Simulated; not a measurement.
# Th2Pd4Ge4, PBE: a self-consistent calculation at fixed positions

Program: an electronic-structure code (development build), plane waves with its own PAW datasets. The cell is strained, with displaced atoms. It was generated, and needn't be a real material.

## Input

Lengths are in Å, energies in eV and positions fractional. Keys for the starting density, mixing and convergence are left out.

```yaml
crystal:
  lattice:
    - [-2.15032, 2.111969, 5.020488]
    - [4.376032, 0.05834, 0.007248]
    - [2.267001, 6.627055, -5.094651]
  atoms:
    - { symbol: Th, position: [0.049912, 0.967037, 0.011423] }
    - { symbol: Th, position: [0.489292, 0.008222, 0.496608] }
    - { symbol: Pd, position: [0.137825, 0.208074, 0.63323] }
    - { symbol: Pd, position: [0.594422, 0.221786, 0.146417] }
    - { symbol: Pd, position: [0.339241, 0.725804, 0.857651] }
    - { symbol: Pd, position: [0.878424, 0.764083, 0.371513] }
    - { symbol: Ge, position: [0.022839, 0.299264, 0.309724] }
    - { symbol: Ge, position: [0.592926, 0.348606, 0.845187] }
    - { symbol: Ge, position: [0.447359, 0.678077, 0.186214] }
    - { symbol: Ge, position: [0.914343, 0.590851, 0.663251] }
kpoints:
  mp_grid: { grid: [4, 5, 3], shift: [0.0, 0.5, 0.5] }
magnetization:
  spin_polarized: false
scf:
  occupations: { method: fermi_dirac }
  lower_state_search: "off"
hamiltonian:
  pseudopotentials: { kind: paw }
  xc: pbe
basis:
  ecutwfc: 420
```

## Result

- Free energy: -71544.5458 eV per cell, -7154.4546 eV per atom (its zero depends on the PAW datasets)
- Energy extrapolated to zero smearing: -71544.4705 eV per cell
- Valence electrons: 152
- k-points at the start of the run: 31
- Spin: not polarised

Electrons near each atom are the smooth valence density's integral over a sphere (radii in Å: Th 1.40, Pd 1.40, Ge 1.40). The spheres may overlap, only waves up to 11 Å⁻¹ are summed, and the values aren't ionic charges.

| Atom | Electrons |
|---|---|
| Th 1 | 8.49 |
| Th 2 | 8.47 |
| Pd 3 | 17.46 |
| Pd 4 | 17.76 |
| Pd 5 | 17.45 |
| Pd 6 | 17.72 |
| Ge 7 | 13.43 |
| Ge 8 | 13.06 |
| Ge 9 | 13.46 |
| Ge 10 | 13.25 |

Long-wave Fourier components of the smooth valence density, as its integral over the cell times exp(-iG·r), in electrons:

| h k l | d, Å | Re | Im |
|---|---|---|---|
| 0 0 1 | 8.067 | -1.30 | -3.07 |
| 1 0 0 | 5.284 | 0.60 | -1.39 |
| 1 0 -1 | 5.042 | -48.8 | -7.39 |
| 0 0 2 | 4.033 | -21.9 | -0.31 |
| 0 1 0 | 4.019 | -6.87 | -2.21 |
| 1 -1 -1 | 4.008 | -24.8 | 1.29 |
| 1 0 1 | 3.983 | -15.9 | -1.54 |
| 0 1 1 | 3.877 | -2.48 | -7.12 |
| 1 -1 0 | 3.793 | -2.91 | -6.59 |
| 1 0 -2 | 3.686 | 4.64 | -3.92 |
| 1 -1 -2 | 3.415 | 6.27 | -7.94 |
| 0 1 -1 | 3.370 | -2.59 | 8.01 |
| 0 1 2 | 3.133 | -2.85 | -0.16 |
| 1 -1 1 | 3.050 | -2.22 | -2.56 |

This state isn't known to be the ground state.
